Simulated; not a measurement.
# Mo2GeO8Rb, r2SCAN: a self-consistent calculation at fixed positions

Program: an electronic-structure code (development build), plane waves with its own PAW datasets. The cell is a known structure type with other elements put in, at an estimated volume. It was generated, and needn't be a real material.

## Input

Lengths are in Å, energies in eV and positions fractional. Keys for the starting density, mixing and convergence are left out.

```yaml
crystal:
  lattice:
    - [5.78783712, 0.0, 0.0]
    - [-2.89391805, 5.01241352, 0.0]
    - [0.0, 0.0, 7.58478197]
  atoms:
    - { symbol: Mo, position: [0.3333, 0.6667, 0.24013] }
    - { symbol: Mo, position: [0.6667, 0.3333, 0.75987] }
    - { symbol: Ge, position: [0.0, 0.0, 0.0] }
    - { symbol: O, position: [0.3333, 0.6667, 0.4935] }
    - { symbol: O, position: [0.6667, 0.3333, 0.5065] }
    - { symbol: Rb, position: [0.0, 0.0, 0.5] }
    - { symbol: O, position: [0.151, 0.302, 0.1738] }
    - { symbol: O, position: [0.698, 0.849, 0.1738] }
    - { symbol: O, position: [0.151, 0.849, 0.1738] }
    - { symbol: O, position: [0.302, 0.151, 0.8262] }
    - { symbol: O, position: [0.849, 0.698, 0.8262] }
    - { symbol: O, position: [0.849, 0.151, 0.8262] }
kpoints:
  mp_grid: { grid: [4, 4, 3], shift: [0.0, 0.0, 0.0] }
magnetization:
  spin_polarized: false
scf:
  occupations: { method: gaussian, width: 0.1618 }
  lower_state_search: "off"
hamiltonian:
  pseudopotentials: { kind: paw }
  xc: r2scan
basis:
  ecutwfc: 500
```

## Result

- Free energy: -22064.4914 eV per cell, -1838.7076 eV per atom (its zero depends on the PAW datasets)
- Energy extrapolated to zero smearing: -22064.4530 eV per cell
- Valence electrons: 99
- k-points at the start of the run: 17
- Spin: not polarised

Electrons near each atom are the smooth valence density's integral over a sphere (radii in Å: Mo 1.40, Ge 1.40, O 0.95, Rb 1.40). The spheres may overlap, only waves up to 11 Å⁻¹ are summed, and the values aren't ionic charges.

| Atom | Electrons |
|---|---|
| Mo 1 | 13.11 |
| Mo 2 | 13.11 |
| Ge 3 | 13.32 |
| O 4 | 5.51 |
| O 5 | 5.51 |
| Rb 6 | 7.49 |
| O 7 | 5.68 |
| O 8 | 5.68 |
| O 9 | 5.68 |
| O 10 | 5.68 |
| O 11 | 5.68 |
| O 12 | 5.68 |

Long-wave Fourier components of the smooth valence density, as its integral over the cell times exp(-iG·r), in electrons:

| h k l | d, Å | Re | Im |
|---|---|---|---|
| 0 0 1 | 7.585 | 10.9 | 0.00 |
| 1 0 0 | 5.012 | 11.3 | 0.00 |
| 0 1 0 | 5.012 | 11.3 | 0.00 |
| 1 -1 0 | 5.012 | 11.3 | 0.00 |
| 0 1 1 | 4.182 | 37.2 | 0.00 |
| 0 1 -1 | 4.182 | -9.50 | 0.00 |
| 1 0 1 | 4.182 | -9.50 | 0.00 |
| 1 0 -1 | 4.182 | 37.2 | 0.00 |
| 1 -1 1 | 4.182 | 37.2 | 0.00 |
| 1 -1 -1 | 4.182 | -9.49 | 0.00 |
| 0 0 2 | 3.792 | -9.51 | 0.00 |
| 0 1 2 | 3.024 | 18.2 | 0.00 |
| 0 1 -2 | 3.024 | 6.36 | 0.00 |
| 1 0 2 | 3.024 | 6.36 | 0.00 |

This state isn't known to be the ground state.
